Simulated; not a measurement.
# Te2SbAg, HSE06 with spin-orbit coupling: a self-consistent calculation at fixed positions

Program: an electronic-structure code (development build), plane waves with its own PAW datasets. The cell is strained, with displaced atoms. It was generated, and needn't be a real material.

## Input

Lengths are in Å, energies in eV and positions fractional. Keys for the starting density, mixing and convergence are left out.

```yaml
crystal:
  lattice:
    - [4.153415, -0.03183, 0.065856]
    - [-0.03183, 4.272023, -0.002166]
    - [0.093134, -0.003063, 5.94576]
  atoms:
    - { symbol: Te, position: [0.037314, 0.976284, 0.030815] }
    - { symbol: Te, position: [0.494101, 0.479214, 0.49588] }
    - { symbol: Sb, position: [0.958383, 0.010881, 0.511951] }
    - { symbol: Ag, position: [0.487044, 0.504048, 0.995742] }
kpoints:
  mp_grid: { grid: [3, 3, 2], shift: [0, 0, 0] }
magnetization:
  noncollinear: true
  spin_orbit: true
scf:
  occupations: { method: fermi_dirac }
hamiltonian:
  pseudopotentials: { kind: paw_fr }
  xc: hse06
basis:
  ecutwfc: 420
```

## Result

The hybrid ran on the mesh above. Its free energy and density were then corrected to a 4×4×3 mesh, by adding the change that a PBE run showed between the two meshes.

- Free energy: -28044.0028 eV per cell, -7011.0007 eV per atom (its zero depends on the PAW datasets)
- Valence electrons: 66
- k-points at the start of the run: 10
- Spin: spinor wavefunctions, with every site's spin moment under 0.01 μB

Electrons near each atom are the smooth valence density's integral over a sphere (radii in Å: Te 1.40, Sb 1.40, Ag 1.40). The spheres may overlap, only waves up to 11 Å⁻¹ are summed, and the values aren't ionic charges.

| Atom | Electrons |
|---|---|
| Te 1 | 14.14 |
| Te 2 | 14.16 |
| Sb 3 | 13.03 |
| Ag 4 | 18.02 |

Long-wave Fourier components of the smooth valence density, as the integral over the cell of the density times exp(-iG·r), in electrons:

| h k l | d, Å | Re | Im |
|---|---|---|---|
| 0 0 1 | 5.944 | 4.13 | -1.59 |
| 0 1 0 | 4.272 | -4.26 | -0.14 |
| 1 0 0 | 4.152 | -4.84 | -1.59 |
| 0 1 -1 | 3.470 | -3.31 | 5.32 |
| 0 1 1 | 3.468 | -2.70 | 2.55 |
| 1 0 1 | 3.455 | -3.38 | -7.04 |
| 1 0 -1 | 3.354 | -2.14 | -4.23 |
| 1 -1 0 | 3.000 | 39.0 | -0.15 |
| 0 0 2 | 2.972 | 39.1 | -3.71 |
| 1 1 0 | 2.955 | 39.4 | 3.14 |
| 1 -1 1 | 2.703 | 2.33 | -4.49 |
| 1 1 1 | 2.669 | 3.37 | -3.91 |
| 1 -1 -1 | 2.653 | 4.01 | -2.72 |
| 1 1 -1 | 2.623 | 3.79 | -2.00 |

This state isn't known to be the ground state.
